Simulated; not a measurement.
# As4AgHo2, r2SCAN: a self-consistent calculation at fixed positions

Program: an electronic-structure code (development build), plane waves with its own PAW datasets. The cell is a crystal's, with a point defect. It was generated, and needn't be a real material.

## Input

Lengths are in Å, energies in eV and positions fractional. Keys for the starting density, mixing and convergence are left out.

```yaml
crystal:
  lattice:
    - [3.953804, -0.033524, -0.060593]
    - [-0.033524, 3.94506, -0.108772]
    - [-0.153704, -0.275918, 10.355062]
  atoms:
    - { symbol: As, position: [0.745932, 0.21101, 0.006369] }
    - { symbol: As, position: [0.264564, 0.761105, 0.988478] }
    - { symbol: As, position: [0.209852, 0.273048, 0.667444] }
    - { symbol: As, position: [0.684952, 0.741835, 0.296595] }
    - { symbol: Ag, position: [0.245085, 0.779337, 0.489349] }
    - { symbol: Ho, position: [0.237543, 0.301852, 0.237442] }
    - { symbol: Ho, position: [0.70147, 0.746337, 0.745723] }
kpoints:
  mp_grid: { grid: [5, 5, 2], shift: [0.5, 0.0, 0.5] }
magnetization:
  spin_polarized: false
scf:
  occupations: { method: fermi_dirac }
  lower_state_search: standard
hamiltonian:
  pseudopotentials: { kind: paw }
  xc: r2scan
basis:
  ecutwfc: 500
```

## Result

- Free energy: -49722.9462 eV per cell, -7103.2780 eV per atom (its zero depends on the PAW datasets)
- Valence electrons: 121
- Spin: not polarised

Electrons near each atom are the smooth valence density's integral over a sphere (radii in Å: As 1.40, Ag 1.40, Ho 1.40). The spheres may overlap, only waves up to 11 Å⁻¹ are summed, and the values aren't ionic charges.

| Atom | Electrons |
|---|---|
| As 1 | 13.95 |
| As 2 | 13.95 |
| As 3 | 14.17 |
| As 4 | 14.22 |
| Ag 5 | 18.06 |
| Ho 6 | 18.99 |
| Ho 7 | 18.87 |

Long-wave Fourier components of the smooth valence density, as its integral over the cell times exp(-iG·r), in electrons:

| h k l | d, Å | Re | Im |
|---|---|---|---|
| 0 0 1 | 10.340 | 0.23 | -1.99 |
| 0 0 2 | 5.170 | -10.6 | -4.69 |
| 1 0 0 | 3.952 | -6.23 | -16.0 |
| 0 1 0 | 3.940 | -1.43 | 15.7 |
| 0 1 -1 | 3.751 | 10.9 | -16.6 |
| 1 0 -1 | 3.730 | 8.23 | 14.3 |
| 1 0 1 | 3.654 | -11.4 | 16.1 |
| 0 1 1 | 3.617 | -7.65 | -9.43 |
| 0 0 3 | 3.447 | 25.0 | 4.81 |
| 0 1 -2 | 3.220 | 32.0 | 6.79 |
| 1 0 -2 | 3.188 | 16.0 | -10.7 |
| 1 0 2 | 3.094 | -6.85 | -19.5 |
| 0 1 2 | 3.054 | -8.25 | 10.3 |
| 1 -1 0 | 2.816 | 11.3 | 15.5 |

This state isn't known to be the ground state.
